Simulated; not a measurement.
# Sb6Tl2Bi2, r2SCAN: a self-consistent calculation at fixed positions

Program: an electronic-structure code (development build), plane waves with its own PAW datasets. The cell is a slab in vacuum. It was generated, and needn't be a real material.

## Input

Lengths are in Å, energies in eV and positions fractional. Keys for the starting density, mixing and convergence are left out.

```yaml
crystal:
  lattice:
    - [10.698019, 0.0, 0.0]
    - [-0.03409, -7.056467, 0.0]
    - [0.0, 0.0, 16.899876]
  atoms:
    - { symbol: Sb, position: [0.766486, 0.293945, 0.194327] }
    - { symbol: Sb, position: [0.246503, 0.986906, 0.20631] }
    - { symbol: Tl, position: [0.730577, 0.536167, 0.009354] }
    - { symbol: Tl, position: [0.244772, 0.591744, 0.147164] }
    - { symbol: Sb, position: [0.975018, 0.809171, 0.113557] }
    - { symbol: Sb, position: [0.434068, 0.305772, 0.043288] }
    - { symbol: Sb, position: [0.047437, 0.29032, 0.048557] }
    - { symbol: Sb, position: [0.544857, 0.80025, 0.093205] }
    - { symbol: Bi, position: [0.000239, 0.152168, 0.197218] }
    - { symbol: Bi, position: [0.49584, 0.112531, 0.193552] }
kpoints:
  mp_grid: { grid: [2, 3, 1], shift: [0.5, 0.0, 0.0] }
magnetization:
  spin_polarized: false
scf:
  occupations: { method: fermi_dirac }
  lower_state_search: "off"
hamiltonian:
  pseudopotentials: { kind: paw }
  xc: r2scan
basis:
  ecutwfc: 500
```

## Result

- Free energy: -86726.1805 eV per cell, -8672.6180 eV per atom (its zero depends on the PAW datasets)
- Energy extrapolated to zero smearing: -86726.0659 eV per cell
- Valence electrons: 146
- k-points at the start of the run: 3
- Spin: not polarised

Electrons near each atom are the smooth valence density's integral over a sphere (radii in Å: Sb 1.40, Tl 1.40, Bi 1.40). The spheres may overlap, only waves up to 11 Å⁻¹ are summed, and the values aren't ionic charges.

| Atom | Electrons |
|---|---|
| Sb 1 | 13.00 |
| Sb 2 | 13.04 |
| Tl 3 | 11.16 |
| Tl 4 | 11.21 |
| Sb 5 | 12.93 |
| Sb 6 | 12.87 |
| Sb 7 | 12.93 |
| Sb 8 | 12.95 |
| Bi 9 | 13.00 |
| Bi 10 | 12.86 |

Long-wave Fourier components of the smooth valence density, as its integral over the cell times exp(-iG·r), in electrons:

| h k l | d, Å | Re | Im |
|---|---|---|---|
| 0 0 1 | 16.900 | 90.7 | -92.4 |
| 1 0 0 | 10.698 | 1.65 | -4.26 |
| 1 0 1 | 9.039 | -9.95 | -3.14 |
| 1 0 -1 | 9.039 | 7.38 | 5.20 |
| 0 0 2 | 8.450 | -4.35 | -87.6 |
| 0 1 0 | 7.056 | 7.76 | -22.4 |
| 1 0 2 | 6.631 | -13.8 | 6.56 |
| 1 0 -2 | 6.631 | 1.40 | 12.4 |
| 0 1 1 | 6.512 | -24.2 | -28.8 |
| 0 1 -1 | 6.512 | 7.02 | 11.8 |
| 1 -1 0 | 5.904 | -2.49 | -9.19 |
| 1 1 0 | 5.877 | 3.21 | -17.5 |
| 0 0 3 | 5.633 | -33.2 | -20.5 |
| 1 -1 1 | 5.573 | 3.08 | 9.43 |

This state isn't known to be the ground state.
